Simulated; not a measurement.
# Ba2Y2Ag2Te6, PBE: a self-consistent calculation at fixed positions

Program: an electronic-structure code (development build), plane waves with its own PAW datasets. The cell is strained, with displaced atoms. It was generated, and needn't be a real material.

## Input

Lengths are in Å, energies in eV and positions fractional. Keys for the starting density, mixing and convergence are left out.

```yaml
crystal:
  lattice:
    - [4.449532, 0.012842, 0.017211]
    - [2.20346, -7.236079, 0.035653]
    - [-0.043576, 0.041279, -11.179123]
  atoms:
    - { symbol: Ba, position: [0.746676, 0.485994, 0.74512] }
    - { symbol: Ba, position: [0.25622, 0.510822, 0.253352] }
    - { symbol: "Y", position: [0.992458, 0.991352, 0.996247] }
    - { symbol: "Y", position: [0.020643, 0.994745, 0.492423] }
    - { symbol: Ag, position: [0.469935, 0.058511, 0.750034] }
    - { symbol: Ag, position: [0.528721, 0.935506, 0.256404] }
    - { symbol: Te, position: [0.362516, 0.286185, 0.947803] }
    - { symbol: Te, position: [0.635661, 0.725092, 0.448907] }
    - { symbol: Te, position: [0.640624, 0.722941, 0.045775] }
    - { symbol: Te, position: [0.358818, 0.275076, 0.551403] }
    - { symbol: Te, position: [0.077744, 0.848316, 0.747127] }
    - { symbol: Te, position: [0.910018, 0.170951, 0.257533] }
kpoints:
  mp_grid: { grid: [4, 3, 2], shift: [0.5, 0.0, 0.0] }
magnetization:
  spin_polarized: false
scf:
  occupations: { method: cold, width: 0.222 }
  lower_state_search: "off"
hamiltonian:
  pseudopotentials: { kind: paw }
  xc: pbe
basis:
  ecutwfc: 420
```

## Result

- Free energy: -76671.9657 eV per cell, -6389.3305 eV per atom (its zero depends on the PAW datasets)
- Energy extrapolated to zero smearing: -76671.9657 eV per cell
- Valence electrons: 176
- k-points at the start of the run: 12
- Spin: not polarised

Electrons near each atom are the smooth valence density's integral over a sphere (radii in Å: Ba 1.40, Y 1.40, Ag 1.40, Te 1.40). The spheres may overlap, only waves up to 11 Å⁻¹ are summed, and the values aren't ionic charges.

| Atom | Electrons |
|---|---|
| Ba 1 | 7.36 |
| Ba 2 | 7.37 |
| Y 3 | 8.82 |
| Y 4 | 8.87 |
| Ag 5 | 18.19 |
| Ag 6 | 18.15 |
| Te 7 | 14.21 |
| Te 8 | 14.28 |
| Te 9 | 14.24 |
| Te 10 | 14.25 |
| Te 11 | 14.32 |
| Te 12 | 14.29 |

Long-wave Fourier components of the smooth valence density, as its integral over the cell times exp(-iG·r), in electrons:

| h k l | d, Å | Re | Im |
|---|---|---|---|
| 0 0 1 | 11.179 | -2.06 | 0.41 |
| 0 1 0 | 7.242 | 40.3 | 0.46 |
| 0 1 -1 | 6.099 | -9.22 | -0.52 |
| 0 1 1 | 6.058 | 5.58 | 1.74 |
| 0 0 2 | 5.589 | -13.6 | 4.07 |
| 0 1 -2 | 4.441 | -22.6 | -0.41 |
| 0 1 2 | 4.409 | -22.4 | 3.74 |
| 1 0 0 | 4.260 | -26.4 | -0.05 |
| 1 1 0 | 4.246 | -24.0 | -0.80 |
| 1 0 -1 | 3.988 | -17.9 | 1.22 |
| 1 1 -1 | 3.982 | 18.2 | 2.63 |
| 1 0 1 | 3.974 | 17.9 | 1.52 |
| 1 1 1 | 3.957 | -17.3 | 2.17 |
| 0 0 3 | 3.726 | 5.43 | 0.19 |

This state isn't known to be the ground state.
